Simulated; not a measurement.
# Pt3Ce3Mg3, a composed functional: a self-consistent calculation at fixed positions

Program: an electronic-structure code (development build), plane waves with its own PAW datasets. The cell is strained, with displaced atoms. It was generated, and needn't be a real material.

## Input

Lengths are in Å, energies in eV and positions fractional. Keys for the starting density, mixing and convergence are left out.

```yaml
crystal:
  lattice:
    - [7.525606, 0.006145, 0.00194]
    - [-3.757481, 6.512113, -0.003896]
    - [0.001063, -0.001852, 4.122873]
  atoms:
    - { symbol: Pt, position: [0.999717, 0.998301, 0.002179] }
    - { symbol: Ce, position: [0.420187, 0.997704, 0.998632] }
    - { symbol: Ce, position: [0.581797, 0.586034, 0.972328] }
    - { symbol: Ce, position: [0.006494, 0.421817, 0.00254] }
    - { symbol: Mg, position: [0.763444, 0.006044, 0.509045] }
    - { symbol: Mg, position: [0.231262, 0.23882, 0.491564] }
    - { symbol: Mg, position: [0.005326, 0.769589, 0.482867] }
    - { symbol: Pt, position: [0.668055, 0.333863, 0.488819] }
    - { symbol: Pt, position: [0.328098, 0.661932, 0.509345] }
kpoints:
  mp_grid: { grid: [3, 3, 5], shift: [0.5, 0.0, 0.0] }
magnetization:
  spin_polarized: false
scf:
  occupations: { method: fermi_dirac }
  lower_state_search: "off"
hamiltonian:
  pseudopotentials: { kind: paw }
  xc: { exchange: slater, correlation: vwn5 }
basis:
  ecutwfc: 420
```

## Result

- Free energy: -61644.3586 eV per cell, -6849.3732 eV per atom (its zero depends on the PAW datasets)
- Energy extrapolated to zero smearing: -61644.0098 eV per cell
- Valence electrons: 120
- k-points at the start of the run: 23
- Spin: not polarised

Electrons near each atom are the smooth valence density's integral over a sphere (radii in Å: Pt 1.40, Ce 1.40, Mg 1.40). The spheres may overlap, only waves up to 11 Å⁻¹ are summed, and the values aren't ionic charges.

| Atom | Electrons |
|---|---|
| Pt 1 | 17.06 |
| Ce 2 | 9.34 |
| Ce 3 | 9.34 |
| Ce 4 | 9.35 |
| Mg 5 | 9.11 |
| Mg 6 | 9.11 |
| Mg 7 | 9.13 |
| Pt 8 | 16.98 |
| Pt 9 | 17.03 |

Long-wave Fourier components of the smooth valence density, as its integral over the cell times exp(-iG·r), in electrons:

| h k l | d, Å | Re | Im |
|---|---|---|---|
| 1 0 0 | 6.521 | 4.38 | -0.72 |
| 0 1 0 | 6.515 | 3.34 | 0.11 |
| 1 -1 0 | 6.512 | 3.09 | 0.96 |
| 0 0 1 | 4.123 | -17.0 | -0.03 |
| 1 1 0 | 3.764 | 25.4 | 3.53 |
| 2 -1 0 | 3.763 | 25.5 | -2.69 |
| 1 -2 0 | 3.759 | 23.9 | 1.73 |
| 0 1 -1 | 3.485 | 13.4 | 1.48 |
| 1 0 -1 | 3.485 | 10.9 | 2.11 |
| 1 -1 1 | 3.485 | 9.26 | 0.29 |
| 1 0 1 | 3.485 | 11.0 | -1.74 |
| 0 1 1 | 3.482 | 10.4 | 0.40 |
| 1 -1 -1 | 3.482 | 14.4 | -0.63 |
| 2 0 0 | 3.261 | 2.81 | -1.74 |

This state isn't known to be the ground state.
